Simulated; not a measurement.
# SnZn, PBE: a self-consistent calculation at fixed positions

Program: an electronic-structure code (development build), plane waves with its own PAW datasets. The cell is a known structure type with other elements put in, at an estimated volume. It was generated, and needn't be a real material.

## Input

Lengths are in Å, energies in eV and positions fractional. Keys for the starting density, mixing and convergence are left out.

```yaml
crystal:
  lattice:
    - [3.365948, 0.0, 0.0]
    - [0.0, 3.365948, 0.0]
    - [0.0, 0.0, 3.365948]
  atoms:
    - { symbol: Sn, position: [0.0, 0.0, 0.0] }
    - { symbol: Zn, position: [0.5, 0.5, 0.5] }
kpoints:
  mp_grid: { grid: [5, 5, 5], shift: [0.0, 0.0, 0.0] }
magnetization:
  spin_polarized: false
scf:
  occupations: { method: fermi_dirac }
  lower_state_search: "off"
hamiltonian:
  pseudopotentials: { kind: paw }
  xc: pbe
basis:
  ecutwfc: 420
```

## Result

- Free energy: -9342.6566 eV per cell, -4671.3283 eV per atom (its zero depends on the PAW datasets)
- Energy extrapolated to zero smearing: -9342.6284 eV per cell
- Valence electrons: 26
- k-points at the start of the run: 10
- Spin: not polarised

Electrons near each atom are the smooth valence density's integral over a sphere (radii in Å: Sn 1.40, Zn 1.40). The spheres may overlap, only waves up to 11 Å⁻¹ are summed, and the values aren't ionic charges.

| Atom | Electrons |
|---|---|
| Sn 1 | 12.26 |
| Zn 2 | 11.25 |

Long-wave Fourier components of the smooth valence density, as its integral over the cell times exp(-iG·r), in electrons:

| h k l | d, Å | Re | Im |
|---|---|---|---|
| 0 0 1 | 3.366 | -0.03 | 0.00 |
| 0 1 0 | 3.366 | -0.03 | 0.00 |
| 1 0 0 | 3.366 | -0.03 | 0.00 |
| 0 1 1 | 2.380 | 13.7 | 0.00 |
| 0 1 -1 | 2.380 | 13.7 | 0.00 |
| 1 0 1 | 2.380 | 13.7 | 0.00 |
| 1 0 -1 | 2.380 | 13.7 | 0.00 |
| 1 1 0 | 2.380 | 13.7 | 0.00 |
| 1 -1 0 | 2.380 | 13.7 | 0.00 |
| 1 1 1 | 1.943 | -1.19 | 0.00 |
| 1 1 -1 | 1.943 | -1.19 | 0.00 |
| 1 -1 1 | 1.943 | -1.19 | 0.00 |
| 1 -1 -1 | 1.943 | -1.19 | 0.00 |
| 0 0 2 | 1.683 | 9.49 | 0.00 |

This state isn't known to be the ground state.
